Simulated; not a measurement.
# Cd2Ho4Ru4, PBE: a self-consistent calculation at fixed positions

Program: an electronic-structure code (development build), plane waves with its own PAW datasets. The cell is a known structure type with other elements put in, then strained and with its atoms displaced. It was generated, and needn't be a real material.

## Input

Lengths are in Å, energies in eV and positions fractional. Keys for the starting density, mixing and convergence are left out.

```yaml
crystal:
  lattice:
    - [7.569888, -0.040496, 0.068609]
    - [-0.040496, 7.390545, 0.003108]
    - [0.034569, 0.001566, 3.793702]
  atoms:
    - { symbol: Cd, position: [0.959701, 0.005388, 0.998713] }
    - { symbol: Cd, position: [0.533247, 0.518069, 0.023698] }
    - { symbol: Ho, position: [0.201986, 0.670414, 0.485749] }
    - { symbol: Ho, position: [0.324671, 0.177337, 0.475552] }
    - { symbol: Ho, position: [0.844088, 0.349832, 0.542661] }
    - { symbol: Ho, position: [0.695422, 0.845468, 0.445685] }
    - { symbol: Ru, position: [0.391944, 0.883896, 0.00897] }
    - { symbol: Ru, position: [0.09638, 0.352146, 0.073903] }
    - { symbol: Ru, position: [0.606046, 0.105151, 0.009707] }
    - { symbol: Ru, position: [0.889791, 0.622942, 0.965122] }
kpoints:
  mp_grid: { grid: [3, 3, 5], shift: [0.5, 0.0, 0.5] }
magnetization:
  spin_polarized: false
scf:
  occupations: { method: fermi_dirac }
  lower_state_search: "off"
hamiltonian:
  pseudopotentials: { kind: paw }
  xc: pbe
basis:
  ecutwfc: 420
```

## Result

- Free energy: -85291.3142 eV per cell, -8529.1314 eV per atom (its zero depends on the PAW datasets)
- Energy extrapolated to zero smearing: -85290.0323 eV per cell
- Valence electrons: 188
- k-points at the start of the run: 23
- Spin: not polarised

Electrons near each atom are the smooth valence density's integral over a sphere (radii in Å: Cd 1.40, Ho 1.40, Ru 1.40). The spheres may overlap, only waves up to 11 Å⁻¹ are summed, and the values aren't ionic charges.

| Atom | Electrons |
|---|---|
| Cd 1 | 18.89 |
| Cd 2 | 18.80 |
| Ho 3 | 19.02 |
| Ho 4 | 19.08 |
| Ho 5 | 19.21 |
| Ho 6 | 19.16 |
| Ru 7 | 15.29 |
| Ru 8 | 15.23 |
| Ru 9 | 15.33 |
| Ru 10 | 15.19 |

Long-wave Fourier components of the smooth valence density, as its integral over the cell times exp(-iG·r), in electrons:

| h k l | d, Å | Re | Im |
|---|---|---|---|
| 1 0 0 | 7.569 | 1.51 | 7.98 |
| 0 1 0 | 7.390 | 2.16 | 0.66 |
| 1 -1 0 | 5.316 | -9.13 | 7.16 |
| 1 1 0 | 5.259 | -14.9 | -4.37 |
| 0 0 1 | 3.793 | 14.8 | -11.1 |
| 2 0 0 | 3.784 | -1.08 | 10.1 |
| 0 2 0 | 3.695 | 3.02 | -0.76 |
| 1 0 1 | 3.416 | -7.51 | 15.4 |
| 2 -1 0 | 3.383 | -10.4 | 15.2 |
| 0 1 1 | 3.376 | 5.59 | -1.36 |
| 0 1 -1 | 3.373 | 3.41 | 4.50 |
| 1 0 -1 | 3.367 | 3.82 | 4.31 |
| 2 1 0 | 3.354 | 7.02 | -1.41 |
| 1 -2 0 | 3.335 | 15.6 | 8.96 |

This state isn't known to be the ground state.
